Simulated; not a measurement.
# ZrTe, r2SCAN: a self-consistent calculation at fixed positions

Program: an electronic-structure code (development build), plane waves with its own PAW datasets. The cell is a known structure type with other elements put in, at an estimated volume, with no exact symmetry. It was generated, and needn't be a real material.

## Input

Lengths are in Å, energies in eV and positions fractional. Keys for the starting density, mixing and convergence are left out.

```yaml
crystal:
  lattice:
    - [-0.03820542, 2.84045328, 2.81300707]
    - [2.84458357, -0.04391374, 2.81871638]
    - [2.81871539, 2.82029342, -0.01804556]
  atoms:
    - { symbol: Zr, position: [0.463541, 0.542781, 0.499134] }
    - { symbol: Te, position: [0.01706, 0.983623, 0.012788] }
kpoints:
  mp_grid: { grid: [5, 5, 6], shift: [0.0, 0.0, 0.0] }
magnetization:
  spin_polarized: false
scf:
  occupations: { method: fermi_dirac, width: 0.1204 }
  lower_state_search: "off"
hamiltonian:
  pseudopotentials: { kind: paw }
  xc: r2scan
basis:
  ecutwfc: 500
```

## Result

- Free energy: -11190.7873 eV per cell, -5595.3937 eV per atom (its zero depends on the PAW datasets)
- Energy extrapolated to zero smearing: -11190.7533 eV per cell
- Valence electrons: 28
- k-points at the start of the run: 76
- Spin: not polarised

Electrons near each atom are the smooth valence density's integral over a sphere (radii in Å: Zr 1.40, Te 1.40). The spheres may overlap, only waves up to 11 Å⁻¹ are summed, and the values aren't ionic charges.

| Atom | Electrons |
|---|---|
| Zr 1 | 10.19 |
| Te 2 | 14.51 |

Long-wave Fourier components of the smooth valence density, as the integral over the cell of the density times exp(-iG·r), in electrons:

| h k l | d, Å | Re | Im |
|---|---|---|---|
| 0 1 0 | 3.311 | 3.81 | 2.86 |
| 1 0 0 | 3.302 | 3.74 | -2.64 |
| 0 0 1 | 3.272 | 3.59 | -0.86 |
| 1 1 1 | 3.244 | 3.57 | -0.64 |
| 1 0 1 | 2.852 | 14.2 | -0.35 |
| 0 1 1 | 2.850 | 14.3 | -1.27 |
| 1 1 0 | 2.825 | 14.4 | -0.26 |
| 1 -1 0 | 2.039 | 8.89 | 0.27 |
| 0 1 -1 | 2.015 | 9.01 | 0.25 |
| 1 0 -1 | 2.011 | 9.13 | 0.54 |
| 1 2 1 | 2.002 | 9.01 | -0.83 |
| 2 1 1 | 1.998 | 8.95 | -0.54 |
| 1 1 2 | 1.994 | 8.98 | -1.07 |
| 1 -1 1 | 1.732 | 2.60 | -2.45 |

This state isn't known to be the ground state.
